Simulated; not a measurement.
# ZnO, PBE: a self-consistent calculation at fixed positions

Program: an electronic-structure code (development build), plane waves with its own PAW datasets. The cell is a known structure type with other elements put in, then strained and with its atoms displaced. It was generated, and needn't be a real material.

## Input

Lengths are in Å, energies in eV and positions fractional. Keys for the starting density, mixing and convergence are left out.

```yaml
crystal:
  lattice:
    - [-0.03882, 2.121041, 2.223179]
    - [2.0555, 0.007038, 2.177321]
    - [2.048298, 2.067981, 0.014239]
  atoms:
    - { symbol: Zn, position: [0.959664, 0.020324, 0.001183] }
    - { symbol: O, position: [0.476828, 0.507344, 0.4954] }
kpoints:
  mp_grid: { grid: [7, 7, 7], shift: [0.5, 0.0, 0.0] }
magnetization:
  spin_polarized: false
scf:
  occupations: { method: fermi_dirac }
  lower_state_search: "off"
hamiltonian:
  pseudopotentials: { kind: paw }
  xc: pbe
basis:
  ecutwfc: 420
```

## Result

- Free energy: -3886.4633 eV per cell, -1943.2317 eV per atom (its zero depends on the PAW datasets)
- Energy extrapolated to zero smearing: -3886.4633 eV per cell
- Valence electrons: 18
- k-points at the start of the run: 172
- Spin: not polarised

Electrons near each atom are the smooth valence density's integral over a sphere (radii in Å: Zn 1.40, O 0.95). The spheres may overlap, only waves up to 11 Å⁻¹ are summed, and the values aren't ionic charges.

| Atom | Electrons |
|---|---|
| Zn 1 | 11.64 |
| O 2 | 5.72 |

Long-wave Fourier components of the smooth valence density, as its integral over the cell times exp(-iG·r), in electrons:

| h k l | d, Å | Re | Im |
|---|---|---|---|
| 1 0 0 | 2.497 | 3.46 | 1.33 |
| 1 1 1 | 2.435 | 3.62 | 0.39 |
| 0 1 0 | 2.428 | 3.58 | -0.77 |
| 0 0 1 | 2.415 | 3.64 | -0.17 |
| 1 1 0 | 2.192 | 10.3 | 1.21 |
| 1 0 1 | 2.090 | 9.65 | 2.19 |
| 0 1 1 | 2.071 | 9.76 | -0.95 |
| 2 1 1 | 1.534 | 6.51 | 2.34 |
| 1 0 -1 | 1.516 | 6.63 | 1.50 |
| 1 2 1 | 1.495 | 6.66 | 0.10 |
| 0 1 -1 | 1.492 | 6.61 | -0.72 |
| 1 -1 0 | 1.487 | 6.25 | 2.15 |
| 1 1 2 | 1.455 | 6.37 | 0.79 |
| 2 1 0 | 1.328 | 2.70 | 1.26 |

This state isn't known to be the ground state.
